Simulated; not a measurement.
# Cs2Se6Y2Zn2S, PBE: a self-consistent calculation at fixed positions

Program: an electronic-structure code (development build), plane waves with its own PAW datasets. The cell is a crystal's, with a point defect. It was generated, and needn't be a real material.

## Input

Lengths are in Å, energies in eV and positions fractional. Keys for the starting density, mixing and convergence are left out.

```yaml
crystal:
  lattice:
    - [4.301584, -0.029927, -0.034619]
    - [2.207939, -7.911034, -0.021196]
    - [0.091363, -0.005371, -11.335695]
  atoms:
    - { symbol: Cs, position: [0.708777, 0.531781, 0.732295] }
    - { symbol: Cs, position: [0.27475, 0.500158, 0.227204] }
    - { symbol: Se, position: [0.361153, 0.200284, 0.953889] }
    - { symbol: Se, position: [0.594876, 0.767532, 0.435627] }
    - { symbol: Se, position: [0.573214, 0.749285, 0.036553] }
    - { symbol: Se, position: [0.411085, 0.252883, 0.556672] }
    - { symbol: "Y", position: [0.95043, 0.013417, 0.989047] }
    - { symbol: "Y", position: [0.966632, 0.009475, 0.522468] }
    - { symbol: Se, position: [0.058429, 0.869357, 0.759343] }
    - { symbol: Se, position: [0.955465, 0.107766, 0.258589] }
    - { symbol: Zn, position: [0.412687, 0.120037, 0.757576] }
    - { symbol: Zn, position: [0.50813, 0.912049, 0.247975] }
    - { symbol: S, position: [0.808816, 0.333562, 0.027433] }
kpoints:
  mp_grid: { grid: [4, 3, 2], shift: [0.0, 0.0, 0.0] }
magnetization:
  spin_polarized: false
scf:
  occupations: { method: gaussian, width: 0.1145 }
  lower_state_search: "off"
hamiltonian:
  pseudopotentials: { kind: paw }
  xc: pbe
basis:
  ecutwfc: 420
```

## Result

- Free energy: -59406.4724 eV per cell, -4569.7286 eV per atom (its zero depends on the PAW datasets)
- Energy extrapolated to zero smearing: -59406.4637 eV per cell
- Valence electrons: 166
- k-points at the start of the run: 14
- Spin: not polarised

Electrons near each atom are the smooth valence density's integral over a sphere (radii in Å: Cs 1.40, Se 1.40, Y 1.40, Zn 1.40, S 1.32). The spheres may overlap, only waves up to 11 Å⁻¹ are summed, and the values aren't ionic charges.

| Atom | Electrons |
|---|---|
| Cs 1 | 6.69 |
| Cs 2 | 6.71 |
| Se 3 | 15.27 |
| Se 4 | 15.03 |
| Se 5 | 14.95 |
| Se 6 | 15.06 |
| Y 7 | 9.01 |
| Y 8 | 8.74 |
| Se 9 | 15.01 |
| Se 10 | 15.01 |
| Zn 11 | 11.18 |
| Zn 12 | 11.14 |
| S 13 | 5.29 |

Long-wave Fourier components of the smooth valence density, as its integral over the cell times exp(-iG·r), in electrons:

| h k l | d, Å | Re | Im |
|---|---|---|---|
| 0 0 1 | 11.335 | 7.87 | 1.26 |
| 0 1 0 | 7.896 | 47.3 | -3.89 |
| 0 1 1 | 6.481 | 10.3 | -2.35 |
| 0 1 -1 | 6.476 | -8.65 | -2.70 |
| 0 0 2 | 5.667 | 4.71 | 0.44 |
| 0 1 2 | 4.606 | -14.2 | 3.77 |
| 0 1 -2 | 4.602 | -2.03 | -13.4 |
| 1 1 0 | 4.165 | -9.74 | -8.19 |
| 1 0 0 | 4.135 | -22.0 | -2.01 |
| 0 2 0 | 3.948 | -20.9 | -5.47 |
| 1 1 1 | 3.929 | -21.2 | -10.3 |
| 1 0 1 | 3.904 | 15.7 | 0.62 |
| 1 1 -1 | 3.889 | 19.2 | -6.65 |
| 1 0 -1 | 3.865 | -12.3 | -3.95 |

This state isn't known to be the ground state.
